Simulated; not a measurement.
# NaBr3Fe2, PBE: a self-consistent calculation at fixed positions

Program: an electronic-structure code (development build), plane waves with its own PAW datasets. The cell is a known structure type with other elements put in, at an estimated volume. It was generated, and needn't be a real material.

## Input

Lengths are in Å, energies in eV and positions fractional. Keys for the starting density, mixing and convergence are left out.

```yaml
crystal:
  lattice:
    - [3.871181, 0.0, 0.0]
    - [-1.93559, 3.352541, 0.0]
    - [0.0, 0.0, 9.881865]
  atoms:
    - { symbol: Na, position: [0.0, 0.0, 0.5] }
    - { symbol: Br, position: [0.33333, 0.66667, 0.665] }
    - { symbol: Br, position: [0.66667, 0.33333, 0.335] }
    - { symbol: Br, position: [0.0, 0.0, 0.0] }
    - { symbol: Fe, position: [0.33333, 0.66667, 0.1647], spin: 4, spin_axis: [0.0, 0.0, 1.0] }
    - { symbol: Fe, position: [0.66667, 0.33333, 0.8353], spin: -4, spin_axis: [0.0, 0.0, 1.0] }
kpoints:
  mp_grid: { grid: [5, 5, 2], shift: [0.0, 0.0, 0.0] }
magnetization:
  noncollinear: true
  spin_orbit: false
scf:
  occupations: { method: fermi_dirac, width: 0.1375 }
hamiltonian:
  pseudopotentials: { kind: paw }
  xc: pbe
basis:
  ecutwfc: 420
```

## Result

- Free energy: -18797.6949 eV per cell, -3132.9492 eV per atom (its zero depends on the PAW datasets)
- Energy extrapolated to zero smearing: -18797.4988 eV per cell
- Valence electrons: 62
- k-points at the start of the run: 10
- Spin: spinor wavefunctions
- Total spin moment of the cell: about (0.0, 0.0, 0.0) μB

Electrons near each atom are the smooth valence density's integral over a sphere (radii in Å: Na 1.40, Br 1.40, Fe 1.40). The spheres may overlap, only waves up to 11 Å⁻¹ are summed, and the values aren't ionic charges. The spin moments are the program's own, under a smooth weight round each atom that overlaps its neighbours', so an atom can show some of a neighbour's spin and they needn't add up to the total.

| Atom | Electrons | Spin moment (x, y, z), μB |
|---|---|---|
| Na 1 | 8.41 | 0.00, 0.00, 0.00 |
| Br 2 | 6.15 | 0.00, 0.00, -0.04 |
| Br 3 | 6.15 | 0.00, 0.00, 0.04 |
| Br 4 | 6.12 | 0.00, 0.00, 0.00 |
| Fe 5 | 15.03 | 0.00, 0.00, 2.70 |
| Fe 6 | 15.03 | 0.00, 0.00, -2.70 |

Long-wave Fourier components of the smooth valence density, as its integral over the cell times exp(-iG·r), in electrons:

| h k l | d, Å | Re | Im |
|---|---|---|---|
| 0 0 1 | 9.882 | 6.99 | 0.00 |
| 0 0 2 | 4.941 | -5.38 | 0.00 |
| 0 1 0 | 3.353 | -5.22 | 0.00 |
| 1 0 0 | 3.353 | -5.22 | 0.00 |
| 1 -1 0 | 3.353 | -5.22 | 0.00 |
| 0 0 3 | 3.294 | -20.8 | 0.00 |
| 0 1 1 | 3.175 | 4.75 | 0.00 |
| 0 1 -1 | 3.175 | -20.9 | 0.00 |
| 1 0 1 | 3.175 | -20.9 | 0.00 |
| 1 0 -1 | 3.175 | 4.75 | 0.00 |
| 1 -1 1 | 3.175 | 4.75 | 0.00 |
| 1 -1 -1 | 3.175 | -20.9 | 0.00 |
| 0 1 2 | 2.774 | 35.5 | 0.00 |
| 0 1 -2 | 2.774 | -5.14 | 0.00 |

This state isn't known to be the ground state.
